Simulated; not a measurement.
# K2Sc2S4, Hartree-Fock: a self-consistent calculation at fixed positions

Program: an electronic-structure code (development build), plane waves with its own PAW datasets. The cell is strained, with displaced atoms. It was generated, and needn't be a real material.

## Input

Lengths are in Å, energies in eV and positions fractional. Keys for the starting density, mixing and convergence are left out.

```yaml
crystal:
  lattice:
    - [5.691355, 3.250952, -0.084201]
    - [-1.880266, 3.221763, -0.026038]
    - [1.841867, 0.994634, 7.191921]
  atoms:
    - { symbol: K, position: [0.99551, 0.019097, 0.998509] }
    - { symbol: K, position: [0.502516, 0.489149, 0.996544] }
    - { symbol: Sc, position: [0.003914, 0.500025, 0.499065] }
    - { symbol: Sc, position: [0.50458, 0.997064, 0.494816] }
    - { symbol: S, position: [0.26734, 0.495139, 0.693203] }
    - { symbol: S, position: [0.762897, 0.995986, 0.698843] }
    - { symbol: S, position: [0.237931, 0.990086, 0.303776] }
    - { symbol: S, position: [0.723731, 0.47603, 0.313132] }
kpoints:
  mp_grid: { grid: [2, 3, 2], shift: [0, 0, 0] }
magnetization:
  spin_polarized: false
scf:
  occupations: { method: fermi_dirac }
hamiltonian:
  pseudopotentials: { kind: paw }
  xc: hf
basis:
  ecutwfc: 420
```

## Result

The hybrid ran on the mesh above. Its free energy and density were then corrected to a 3×5×3 mesh, by adding the change that a PBE run showed between the two meshes.

- Free energy: -10841.9850 eV per cell, -1355.2481 eV per atom (its zero depends on the PAW datasets)
- Valence electrons: 64
- k-points at the start of the run: 8
- Spin: not polarised

Electrons near each atom are the smooth valence density's integral over a sphere (radii in Å: K 1.40, Sc 1.40, S 1.32). The spheres may overlap, only waves up to 11 Å⁻¹ are summed, and the values aren't ionic charges.

| Atom | Electrons |
|---|---|
| K 1 | 7.87 |
| K 2 | 7.88 |
| Sc 3 | 9.26 |
| Sc 4 | 9.35 |
| S 5 | 5.56 |
| S 6 | 5.56 |
| S 7 | 5.57 |
| S 8 | 5.60 |

Long-wave Fourier components of the smooth valence density, as its integral over the cell times exp(-iG·r), in electrons:

| h k l | d, Å | Re | Im |
|---|---|---|---|
| 0 0 1 | 7.218 | -10.8 | 0.02 |
| 1 0 0 | 6.317 | -0.62 | 0.32 |
| 1 0 1 | 5.543 | 0.03 | 0.61 |
| 1 0 -1 | 4.227 | 0.41 | -0.19 |
| 0 1 0 | 3.730 | 0.01 | -1.34 |
| 0 0 2 | 3.609 | 14.7 | 1.19 |
| 1 0 2 | 3.571 | -0.24 | -0.27 |
| 0 1 -1 | 3.333 | 0.48 | -0.73 |
| 0 1 1 | 3.295 | 0.01 | -1.32 |
| 2 0 1 | 3.227 | -0.41 | 0.76 |
| 1 -1 0 | 3.219 | -1.35 | 0.75 |
| 1 1 0 | 3.205 | -0.33 | 0.18 |
| 2 0 0 | 3.158 | 11.6 | -0.85 |
| 1 -1 1 | 3.117 | 11.8 | 1.06 |

This state isn't known to be the ground state.
